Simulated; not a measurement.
# Yb4P5FK, r2SCAN: a self-consistent calculation at fixed positions

Program: an electronic-structure code (development build), plane waves with its own PAW datasets. The cell is disordered. It was generated, and needn't be a real material.

## Input

Lengths are in Å, energies in eV and positions fractional. Keys for the starting density, mixing and convergence are left out.

```yaml
crystal:
  lattice:
    - [5.726954, -0.597881, -1.2609]
    - [0.803102, 6.941573, 0.889054]
    - [0.059545, -0.502439, 5.4525]
  atoms:
    - { symbol: Yb, position: [0.514511, 0.017505, 0.874245] }
    - { symbol: Yb, position: [0.641921, 0.399247, 0.63325] }
    - { symbol: P, position: [0.933671, 0.853959, 0.877272] }
    - { symbol: Yb, position: [0.423051, 0.404923, 0.095643] }
    - { symbol: Yb, position: [0.704823, 0.760868, 0.314773] }
    - { symbol: F, position: [0.129997, 0.455624, 0.745291] }
    - { symbol: P, position: [0.475968, 0.079124, 0.381247] }
    - { symbol: P, position: [0.972069, 0.376104, 0.021314] }
    - { symbol: P, position: [0.877007, 0.113526, 0.414785] }
    - { symbol: P, position: [0.142508, 0.093354, 0.106383] }
    - { symbol: K, position: [0.22932, 0.73027, 0.494747] }
kpoints:
  mp_grid: { grid: [3, 3, 4], shift: [0.5, 0.5, 0.0] }
magnetization:
  spin_polarized: false
scf:
  occupations: { method: fermi_dirac }
  lower_state_search: standard
hamiltonian:
  pseudopotentials: { kind: paw }
  xc: r2scan
basis:
  ecutwfc: 500
```

## Result

- Free energy: -61371.9317 eV per cell, -5579.2665 eV per atom (its zero depends on the PAW datasets)
- Energy extrapolated to zero smearing: -61371.7831 eV per cell
- Valence electrons: 137
- k-points at the start of the run: 19
- Spin: not polarised

Electrons near each atom are the smooth valence density's integral over a sphere (radii in Å: Yb 1.40, P 1.39, F 0.96, K 1.40). The spheres may overlap, only waves up to 11 Å⁻¹ are summed, and the values aren't ionic charges.

| Atom | Electrons |
|---|---|
| Yb 1 | 22.24 |
| Yb 2 | 22.31 |
| P 3 | 4.46 |
| Yb 4 | 22.34 |
| Yb 5 | 22.24 |
| F 6 | 6.73 |
| P 7 | 5.02 |
| P 8 | 4.71 |
| P 9 | 4.48 |
| P 10 | 4.92 |
| K 11 | 8.00 |

Long-wave Fourier components of the smooth valence density, as its integral over the cell times exp(-iG·r), in electrons:

| h k l | d, Å | Re | Im |
|---|---|---|---|
| 0 1 0 | 7.039 | -10.0 | -6.57 |
| 1 0 0 | 5.783 | -45.1 | 18.2 |
| 0 0 1 | 5.370 | 5.58 | 1.07 |
| 1 -1 0 | 4.489 | 10.8 | -9.46 |
| 1 1 0 | 4.448 | -9.88 | 15.7 |
| 1 0 -1 | 4.378 | -13.9 | -16.8 |
| 0 1 1 | 4.341 | 27.1 | -14.6 |
| 0 1 -1 | 4.201 | -10.1 | -16.6 |
| 1 -1 -1 | 3.777 | -10.6 | 46.1 |
| 1 1 -1 | 3.661 | -17.6 | 8.58 |
| 1 0 1 | 3.604 | -9.20 | -20.1 |
| 0 2 0 | 3.520 | 12.9 | 32.2 |
| 1 1 1 | 3.230 | -14.9 | 22.4 |
| 1 -1 1 | 3.186 | 15.6 | -30.8 |

This state isn't known to be the ground state.
